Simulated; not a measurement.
# Be16O15N, PBE: a self-consistent calculation at fixed positions

Program: an electronic-structure code (development build), plane waves with its own PAW datasets. The cell is a crystal's, with a point defect. It was generated, and needn't be a real material.

## Input

Lengths are in Å, energies in eV and positions fractional. Keys for the starting density, mixing and convergence are left out.

```yaml
crystal:
  lattice:
    - [5.41410691, 0.0, 0.0]
    - [-2.70705345, 4.68875412, 0.0]
    - [0.0, 0.0, 8.74378265]
  atoms:
    - { symbol: Be, position: [0.166666667, 0.833333333, 0.0] }
    - { symbol: Be, position: [0.166666667, 0.833333333, 0.5] }
    - { symbol: Be, position: [0.166666667, 0.333333333, 0.0] }
    - { symbol: Be, position: [0.166666667, 0.333333333, 0.5] }
    - { symbol: Be, position: [0.666666667, 0.833333333, 0.0] }
    - { symbol: Be, position: [0.666666667, 0.833333333, 0.5] }
    - { symbol: Be, position: [0.666666667, 0.333333333, 0.0] }
    - { symbol: Be, position: [0.666666667, 0.333333333, 0.5] }
    - { symbol: Be, position: [0.333333333, 0.666666667, 0.25] }
    - { symbol: Be, position: [0.333333333, 0.666666667, 0.75] }
    - { symbol: Be, position: [0.333333333, 0.166666667, 0.25] }
    - { symbol: Be, position: [0.333333333, 0.166666667, 0.75] }
    - { symbol: Be, position: [0.833333333, 0.666666667, 0.25] }
    - { symbol: Be, position: [0.833333333, 0.666666667, 0.75] }
    - { symbol: Be, position: [0.833333333, 0.166666667, 0.25] }
    - { symbol: Be, position: [0.833333333, 0.166666667, 0.75] }
    - { symbol: O, position: [0.166666667, 0.833333333, 0.1895] }
    - { symbol: O, position: [0.166666667, 0.833333333, 0.6895] }
    - { symbol: O, position: [0.166666667, 0.333333333, 0.1895] }
    - { symbol: O, position: [0.166666667, 0.333333333, 0.6895] }
    - { symbol: O, position: [0.666666667, 0.833333333, 0.1895] }
    - { symbol: O, position: [0.666666667, 0.833333333, 0.6895] }
    - { symbol: O, position: [0.666666667, 0.333333333, 0.1895] }
    - { symbol: O, position: [0.666666667, 0.333333333, 0.6895] }
    - { symbol: O, position: [0.333333333, 0.666666667, 0.4395] }
    - { symbol: O, position: [0.333333333, 0.666666667, 0.9395] }
    - { symbol: O, position: [0.333333333, 0.166666667, 0.4395] }
    - { symbol: O, position: [0.333333333, 0.166666667, 0.9395] }
    - { symbol: O, position: [0.833333333, 0.666666667, 0.4395] }
    - { symbol: O, position: [0.833333333, 0.666666667, 0.9395] }
    - { symbol: O, position: [0.833333333, 0.166666667, 0.4395] }
    - { symbol: "N", position: [0.833333333, 0.166666667, 0.9395], spin: 1.0 }
kpoints:
  mp_grid: { grid: [4, 4, 2], shift: [0.0, 0.0, 0.5] }
magnetization:
  spin_polarized: true
scf:
  occupations: { method: fermi_dirac }
hamiltonian:
  pseudopotentials: { kind: paw }
  xc: pbe
basis:
  ecutwfc: 420
```

## Result

- Free energy: -10424.0138 eV per cell, -325.7504 eV per atom (its zero depends on the PAW datasets)
- Energy extrapolated to zero smearing: -10423.9470 eV per cell
- Valence electrons: 127
- k-points at the start of the run: 5
- Spin: collinear
- Total spin moment of the cell: about 0.9 μB

Electrons near each atom are the smooth valence density's integral over a sphere (radii in Å: Be 1.31, O 0.95, N 1.02). The spheres may overlap, only waves up to 11 Å⁻¹ are summed, and the values aren't ionic charges. The spin moments are the program's own, from other spheres that don't overlap.

| Atom | Electrons | Spin moment, μB |
|---|---|---|
| Be 1 | 4.37 | 0.00 |
| Be 2 | 4.38 | 0.00 |
| Be 3 | 4.36 | 0.01 |
| Be 4 | 4.38 | 0.00 |
| Be 5 | 4.36 | 0.01 |
| Be 6 | 4.38 | 0.00 |
| Be 7 | 4.36 | 0.01 |
| Be 8 | 4.38 | 0.00 |
| Be 9 | 4.38 | 0.00 |
| Be 10 | 4.38 | 0.00 |
| Be 11 | 4.38 | 0.00 |
| Be 12 | 4.38 | 0.00 |
| Be 13 | 4.38 | 0.00 |
| Be 14 | 4.38 | 0.00 |
| Be 15 | 4.37 | 0.00 |
| Be 16 | 4.37 | 0.01 |
| O 17 | 5.93 | 0.00 |
| O 18 | 5.93 | 0.00 |
| O 19 | 5.93 | 0.02 |
| O 20 | 5.93 | 0.02 |
| O 21 | 5.93 | 0.02 |
| O 22 | 5.93 | 0.02 |
| O 23 | 5.93 | 0.02 |
| O 24 | 5.93 | 0.02 |
| O 25 | 5.93 | 0.00 |
| O 26 | 5.92 | 0.04 |
| O 27 | 5.93 | 0.00 |
| O 28 | 5.92 | 0.04 |
| O 29 | 5.93 | 0.00 |
| O 30 | 5.92 | 0.04 |
| O 31 | 5.93 | 0.00 |
| N 32 | 5.11 | 0.35 |

Long-wave Fourier components of the smooth valence density, as its integral over the cell times exp(-iG·r), in electrons:

| h k l | d, Å | Re | Im |
|---|---|---|---|
| 0 0 1 | 8.744 | -0.90 | -0.36 |
| 1 0 0 | 4.689 | -0.47 | -0.82 |
| 1 -1 0 | 4.689 | 0.47 | -0.82 |
| 0 1 0 | 4.689 | -0.47 | 0.82 |
| 0 0 2 | 4.372 | -0.71 | -0.68 |
| 1 0 1 | 4.132 | -0.14 | -0.94 |
| 1 0 -1 | 4.132 | -0.75 | -0.59 |
| 0 1 1 | 4.132 | -0.75 | 0.59 |
| 0 1 -1 | 4.132 | -0.14 | 0.94 |
| 1 -1 1 | 4.132 | 0.75 | -0.59 |
| 1 -1 -1 | 4.132 | 0.14 | -0.94 |
| 1 0 2 | 3.197 | 0.22 | -0.95 |
| 1 0 -2 | 3.197 | -0.94 | -0.27 |
| 0 1 2 | 3.197 | -0.94 | 0.27 |

This state isn't known to be the ground state.
